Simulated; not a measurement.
# OsF6Ba, PBE: a self-consistent calculation at fixed positions

Program: an electronic-structure code (development build), plane waves with its own PAW datasets. The cell is a known structure type with other elements put in, then strained and with its atoms displaced. It was generated, and needn't be a real material.

## Input

Lengths are in Å, energies in eV and positions fractional. Keys for the starting density, mixing and convergence are left out.

```yaml
crystal:
  lattice:
    - [3.584259, 2.060075, 2.500256]
    - [-3.583879, 2.194961, 2.381033]
    - [0.117005, -4.122544, 2.324117]
  atoms:
    - { symbol: Os, position: [0.99709, 0.033581, 0.019513] }
    - { symbol: F, position: [0.244665, 0.315591, 0.949759] }
    - { symbol: F, position: [0.946972, 0.254232, 0.38477] }
    - { symbol: F, position: [0.345793, 0.901163, 0.270633] }
    - { symbol: F, position: [0.784779, 0.677855, 0.061155] }
    - { symbol: F, position: [0.065392, 0.751419, 0.684386] }
    - { symbol: F, position: [0.636839, 0.083412, 0.793882] }
    - { symbol: Ba, position: [0.516026, 0.537746, 0.492324] }
kpoints:
  mp_grid: { grid: [4, 4, 4], shift: [0.0, 0.0, 0.0] }
magnetization:
  spin_polarized: false
scf:
  occupations: { method: tetrahedron }
  lower_state_search: "off"
hamiltonian:
  pseudopotentials: { kind: paw }
  xc: pbe
basis:
  ecutwfc: 420
```

## Result

- Free energy: -22186.0613 eV per cell, -2773.2577 eV per atom (its zero depends on the PAW datasets)
- Valence electrons: 68
- k-points at the start of the run: 36
- Spin: not polarised

Electrons near each atom are the smooth valence density's integral over a sphere (radii in Å: Os 1.40, F 0.96, Ba 1.40). The spheres may overlap, only waves up to 11 Å⁻¹ are summed, and the values aren't ionic charges.

| Atom | Electrons |
|---|---|
| Os 1 | 15.34 |
| F 2 | 6.79 |
| F 3 | 6.74 |
| F 4 | 6.69 |
| F 5 | 6.74 |
| F 6 | 6.73 |
| F 7 | 6.70 |
| Ba 8 | 7.38 |

Long-wave Fourier components of the smooth valence density, as its integral over the cell times exp(-iG·r), in electrons:

| h k l | d, Å | Re | Im |
|---|---|---|---|
| 1 0 0 | 4.772 | 11.8 | -0.18 |
| 0 1 0 | 4.723 | 11.3 | -0.61 |
| 0 0 1 | 4.630 | 11.4 | -0.75 |
| 0 1 -1 | 3.660 | 10.5 | -2.17 |
| 1 -1 0 | 3.581 | 8.84 | 1.81 |
| 1 0 -1 | 3.540 | 10.7 | 1.41 |
| 1 1 0 | 3.171 | 5.21 | -2.64 |
| 1 0 1 | 3.142 | 5.98 | 0.37 |
| 0 1 1 | 3.039 | 9.04 | -2.54 |
| 1 1 -1 | 2.905 | 13.0 | 5.03 |
| 1 -1 1 | 2.904 | 17.6 | -2.22 |
| 1 -1 -1 | 2.766 | 12.2 | 1.28 |
| 1 1 1 | 2.400 | -23.0 | 2.83 |
| 2 0 0 | 2.386 | 4.39 | 0.71 |

This state isn't known to be the ground state.
